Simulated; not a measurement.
# Hf9MnSn6, RPBE: a self-consistent calculation at fixed positions

Program: an electronic-structure code (development build), plane waves with its own PAW datasets. The cell is a crystal's, with a point defect. It was generated, and needn't be a real material.

## Input

Lengths are in Å, energies in eV and positions fractional. Keys for the starting density, mixing and convergence are left out.

```yaml
crystal:
  lattice:
    - [8.161466, 0.073806, -0.014323]
    - [-4.016815, 7.111173, -0.082437]
    - [-0.009939, -0.071797, 5.739201]
  atoms:
    - { symbol: Hf, position: [0.342447, 0.668839, 0.998226] }
    - { symbol: Hf, position: [0.670496, 0.336738, 0.501158] }
    - { symbol: Hf, position: [0.664161, 0.328942, 0.990795] }
    - { symbol: Mn, position: [0.331637, 0.656555, 0.499777] }
    - { symbol: Sn, position: [0.587521, 0.99404, 0.244951] }
    - { symbol: Sn, position: [0.597828, 0.592141, 0.742586] }
    - { symbol: Sn, position: [0.010281, 0.608098, 0.247394] }
    - { symbol: Sn, position: [0.395595, 0.000634, 0.754452] }
    - { symbol: Sn, position: [0.392253, 0.395718, 0.260492] }
    - { symbol: Sn, position: [0.994945, 0.405753, 0.742711] }
    - { symbol: Hf, position: [0.237048, 0.997556, 0.244072] }
    - { symbol: Hf, position: [0.229873, 0.236931, 0.754412] }
    - { symbol: Hf, position: [0.006151, 0.224798, 0.235439] }
    - { symbol: Hf, position: [0.773102, 0.994595, 0.746996] }
    - { symbol: Hf, position: [0.774623, 0.770793, 0.243756] }
    - { symbol: Hf, position: [0.998537, 0.771074, 0.741] }
kpoints:
  mp_grid: { grid: [3, 3, 3], shift: [0.5, 0.0, 0.5] }
magnetization:
  spin_polarized: false
scf:
  occupations: { method: fermi_dirac }
  lower_state_search: "off"
hamiltonian:
  pseudopotentials: { kind: paw }
  xc: rpbe
basis:
  ecutwfc: 420
```

## Result

- Free energy: -181707.5095 eV per cell, -11356.7193 eV per atom (its zero depends on the PAW datasets)
- Energy extrapolated to zero smearing: -181707.3112 eV per cell
- Valence electrons: 333
- k-points at the start of the run: 14
- Spin: not polarised

Electrons near each atom are the smooth valence density's integral over a sphere (radii in Å: Hf 1.40, Mn 1.40, Sn 1.40). The spheres may overlap, only waves up to 11 Å⁻¹ are summed, and the values aren't ionic charges.

| Atom | Electrons |
|---|---|
| Hf 1 | 24.07 |
| Hf 2 | 24.22 |
| Hf 3 | 24.19 |
| Mn 4 | 14.34 |
| Sn 5 | 12.59 |
| Sn 6 | 12.63 |
| Sn 7 | 12.57 |
| Sn 8 | 12.58 |
| Sn 9 | 12.61 |
| Sn 10 | 12.59 |
| Hf 11 | 23.93 |
| Hf 12 | 23.90 |
| Hf 13 | 23.87 |
| Hf 14 | 23.86 |
| Hf 15 | 23.87 |
| Hf 16 | 23.90 |

Long-wave Fourier components of the smooth valence density, as its integral over the cell times exp(-iG·r), in electrons:

| h k l | d, Å | Re | Im |
|---|---|---|---|
| 0 1 0 | 7.146 | 1.10 | -7.37 |
| 1 0 0 | 7.142 | 0.60 | 6.30 |
| 1 -1 0 | 7.032 | 3.97 | -9.16 |
| 0 0 1 | 5.738 | 11.2 | 1.82 |
| 0 1 -1 | 4.530 | -1.63 | 8.71 |
| 1 0 -1 | 4.507 | -1.22 | -8.47 |
| 1 -1 1 | 4.467 | -3.67 | 9.95 |
| 1 0 1 | 4.440 | -9.09 | -7.95 |
| 1 -1 -1 | 4.425 | -4.54 | 8.77 |
| 0 1 1 | 4.420 | 1.79 | 1.91 |
| 1 1 0 | 4.146 | 16.8 | 1.07 |
| 1 -2 0 | 4.082 | 16.9 | -0.29 |
| 2 -1 0 | 4.080 | 22.6 | 0.14 |
| 0 2 0 | 3.573 | -39.8 | 9.64 |

This state isn't known to be the ground state.
